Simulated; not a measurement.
# Nd2V2Si4, PBE: a self-consistent calculation at fixed positions

Program: an electronic-structure code (development build), plane waves with its own PAW datasets. The cell is a known structure type with other elements put in, at an estimated volume. It was generated, and needn't be a real material.

## Input

Lengths are in Å, energies in eV and positions fractional. Keys for the starting density, mixing and convergence are left out.

```yaml
crystal:
  lattice:
    - [4.18508747, 0.0, 0.0]
    - [2.09254374, -8.70440822, 0.0]
    - [0.0, 0.0, -4.10511849]
  atoms:
    - { symbol: Nd, position: [0.1028, 0.7944, 0.75] }
    - { symbol: Nd, position: [0.8972, 0.2056, 0.25] }
    - { symbol: V, position: [0.7527, 0.4946, 0.75] }
    - { symbol: V, position: [0.2473, 0.5054, 0.25] }
    - { symbol: Si, position: [0.4614, 0.0772, 0.75] }
    - { symbol: Si, position: [0.5386, 0.9228, 0.25] }
    - { symbol: Si, position: [0.3232, 0.3536, 0.75] }
    - { symbol: Si, position: [0.6768, 0.6464, 0.25] }
kpoints:
  mp_grid: { grid: [5, 2, 5], shift: [0.5, 0.0, 0.5] }
magnetization:
  spin_polarized: true
scf:
  occupations: { method: gaussian, width: 0.0294 }
hamiltonian:
  pseudopotentials: { kind: paw }
  xc: pbe
basis:
  ecutwfc: 420
```

## Result

- Free energy: -23034.2190 eV per cell, -2879.2774 eV per atom (its zero depends on the PAW datasets)
- Energy extrapolated to zero smearing: -23034.2184 eV per cell
- Valence electrons: 70
- k-points at the start of the run: 26 (the crystal's symmetry wasn't imposed)
- Spin: collinear
- Total spin moment of the cell: about 0.0 μB

Electrons near each atom are the smooth valence density's integral over a sphere (radii in Å: Nd 1.40, V 1.40, Si 1.40). The spheres may overlap, only waves up to 11 Å⁻¹ are summed, and the values aren't ionic charges. The spin moments are the program's own, from other spheres that don't overlap.

| Atom | Electrons | Spin moment, μB |
|---|---|---|
| Nd 1 | 11.57 | 3.17 |
| Nd 2 | 11.57 | -3.17 |
| V 3 | 12.38 | -0.19 |
| V 4 | 12.38 | 0.19 |
| Si 5 | 3.46 | 0.00 |
| Si 6 | 3.46 | 0.00 |
| Si 7 | 3.77 | 0.01 |
| Si 8 | 3.77 | -0.01 |

Long-wave Fourier components of the smooth valence density, as its integral over the cell times exp(-iG·r), in electrons:

| h k l | d, Å | Re | Im |
|---|---|---|---|
| 0 1 0 | 8.704 | -15.6 | 0.00 |
| 0 2 0 | 4.352 | 6.02 | 0.00 |
| 1 1 0 | 4.069 | 8.97 | 0.00 |
| 1 0 0 | 4.069 | 8.97 | 0.00 |
| 0 1 1 | 3.713 | -10.7 | 0.00 |
| 0 1 -1 | 3.713 | 10.7 | 0.00 |
| 1 2 0 | 3.394 | -5.52 | 0.00 |
| 1 -1 0 | 3.394 | -5.52 | 0.00 |
| 0 2 1 | 2.986 | -8.32 | 0.00 |
| 0 2 -1 | 2.986 | 8.32 | 0.00 |
| 0 3 0 | 2.901 | -23.3 | 0.00 |
| 1 1 1 | 2.890 | 6.48 | 0.00 |
| 1 1 -1 | 2.890 | -6.48 | 0.00 |
| 1 0 1 | 2.890 | -6.48 | 0.00 |

This state isn't known to be the ground state. An open f shell has many self-consistent states, and a run often ends in a higher one.
